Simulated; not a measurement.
# TlClO4, HSE06: a self-consistent calculation at fixed positions

Program: an electronic-structure code (development build), plane waves with its own PAW datasets. The cell matches entry 1010570 of the Crystallography Open Database, at 1.023 times its volume per atom.

## Input

Lengths are in Å, energies in eV and positions fractional. Keys for the starting density, mixing and convergence are left out.

```yaml
crystal:
  lattice:
    - [0.0, 3.834127, 3.834127]
    - [3.834127, 0.0, 3.834127]
    - [3.834127, 3.834127, 0.0]
  atoms:
    - { symbol: Tl, position: [0.5, 0.5, 0.5] }
    - { symbol: Cl, position: [0.0, 0.0, 0.0] }
    - { symbol: O, position: [0.127, 0.127, 0.127] }
    - { symbol: O, position: [0.619, 0.127, 0.127] }
    - { symbol: O, position: [0.127, 0.127, 0.619] }
    - { symbol: O, position: [0.127, 0.619, 0.127] }
kpoints:
  mp_grid: { grid: [2, 2, 2], shift: [0, 0, 0] }
magnetization:
  spin_polarized: false
scf:
  occupations: { method: cold, width: 0.0166 }
hamiltonian:
  pseudopotentials: { kind: paw }
  xc: hse06
basis:
  ecutwfc: 420
```

## Result

The hybrid ran on the mesh above. Its free energy and density were then corrected to a 4×4×4 mesh, by adding the change that a PBE run showed between the two meshes.

- Free energy: -14783.8710 eV per cell, -2463.9785 eV per atom (its zero depends on the PAW datasets)
- Valence electrons: 44
- k-points at the start of the run: 3
- Spin: not polarised

Electrons near each atom are the smooth valence density's integral over a sphere (radii in Å: Tl 1.40, Cl 1.28, O 0.95). The spheres may overlap, only waves up to 11 Å⁻¹ are summed, and the values aren't ionic charges.

| Atom | Electrons |
|---|---|
| Tl 1 | 11.08 |
| Cl 2 | 7.43 |
| O 3 | 5.54 |
| O 4 | 5.54 |
| O 5 | 5.54 |
| O 6 | 5.54 |

Long-wave Fourier components of the smooth valence density, as its integral over the cell times exp(-iG·r), in electrons:

| h k l | d, Å | Re | Im |
|---|---|---|---|
| 0 1 0 | 4.427 | 2.33 | -7.68 |
| 1 0 0 | 4.427 | 2.33 | -7.68 |
| 1 1 1 | 4.427 | 2.33 | 7.68 |
| 0 0 1 | 4.427 | 2.33 | -7.68 |
| 1 1 0 | 3.834 | 12.2 | 0.00 |
| 0 1 1 | 3.834 | 12.2 | 0.00 |
| 1 0 1 | 3.834 | 12.2 | 0.00 |
| 1 2 1 | 2.711 | 8.54 | 0.00 |
| 1 -1 0 | 2.711 | 8.54 | 0.00 |
| 2 1 1 | 2.711 | 8.54 | 0.00 |
| 0 1 -1 | 2.711 | 8.54 | 0.00 |
| 1 0 -1 | 2.711 | 8.54 | 0.00 |
| 1 1 2 | 2.711 | 8.54 | 0.00 |
| 1 2 0 | 2.312 | -8.20 | -5.06 |

This state isn't known to be the ground state.
